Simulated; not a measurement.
# CeCu2Cl2, PBE: a self-consistent calculation at fixed positions

Program: an electronic-structure code (development build), plane waves with its own PAW datasets. The cell is a known structure type with other elements put in, then strained and with its atoms displaced. It was generated, and needn't be a real material.

## Input

Lengths are in Å, energies in eV and positions fractional. Keys for the starting density, mixing and convergence are left out.

```yaml
crystal:
  lattice:
    - [0.011614, 4.300792, -0.006566]
    - [4.374993, 0.011614, 0.048935]
    - [2.134048, 2.164154, -5.063328]
  atoms:
    - { symbol: Ce, position: [0.02956, 0.012146, 0.997764] }
    - { symbol: Cu, position: [0.739286, 0.261999, 0.501843] }
    - { symbol: Cu, position: [0.276322, 0.745344, 0.47959] }
    - { symbol: Cl, position: [0.40276, 0.366278, 0.252719] }
    - { symbol: Cl, position: [0.623124, 0.627745, 0.730188] }
kpoints:
  mp_grid: { grid: [5, 5, 4], shift: [0.5, 0.0, 0.0] }
magnetization:
  spin_polarized: false
scf:
  occupations: { method: fermi_dirac }
  lower_state_search: "off"
hamiltonian:
  pseudopotentials: { kind: paw }
  xc: pbe
basis:
  ecutwfc: 420
```

## Result

- Free energy: -21984.8940 eV per cell, -4396.9788 eV per atom (its zero depends on the PAW datasets)
- Energy extrapolated to zero smearing: -21984.7213 eV per cell
- Valence electrons: 64
- k-points at the start of the run: 51
- Spin: not polarised

Electrons near each atom are the smooth valence density's integral over a sphere (radii in Å: Ce 1.40, Cu 1.40, Cl 1.28). The spheres may overlap, only waves up to 11 Å⁻¹ are summed, and the values aren't ionic charges.

| Atom | Electrons |
|---|---|
| Ce 1 | 9.29 |
| Cu 2 | 18.51 |
| Cu 3 | 18.48 |
| Cl 4 | 6.30 |
| Cl 5 | 6.29 |

Long-wave Fourier components of the smooth valence density, as its integral over the cell times exp(-iG·r), in electrons:

| h k l | d, Å | Re | Im |
|---|---|---|---|
| 0 0 1 | 5.083 | -26.7 | -1.93 |
| 0 1 0 | 4.052 | -1.34 | -0.61 |
| 0 1 1 | 3.985 | 4.26 | -0.75 |
| 1 0 1 | 3.966 | 2.58 | -0.99 |
| 1 0 0 | 3.956 | -4.37 | -0.47 |
| 1 1 1 | 3.075 | -17.8 | -0.86 |
| 1 -1 0 | 3.058 | -17.3 | -0.47 |
| 0 1 -1 | 2.709 | 7.89 | -0.46 |
| 1 0 2 | 2.666 | 9.23 | -0.41 |
| 1 0 -1 | 2.658 | 12.6 | -1.80 |
| 0 1 2 | 2.650 | 2.81 | -0.12 |
| 1 1 0 | 2.647 | 31.1 | -2.94 |
| 1 -1 1 | 2.642 | 29.7 | 0.60 |
| 1 1 2 | 2.615 | 29.5 | 0.34 |

This state isn't known to be the ground state.
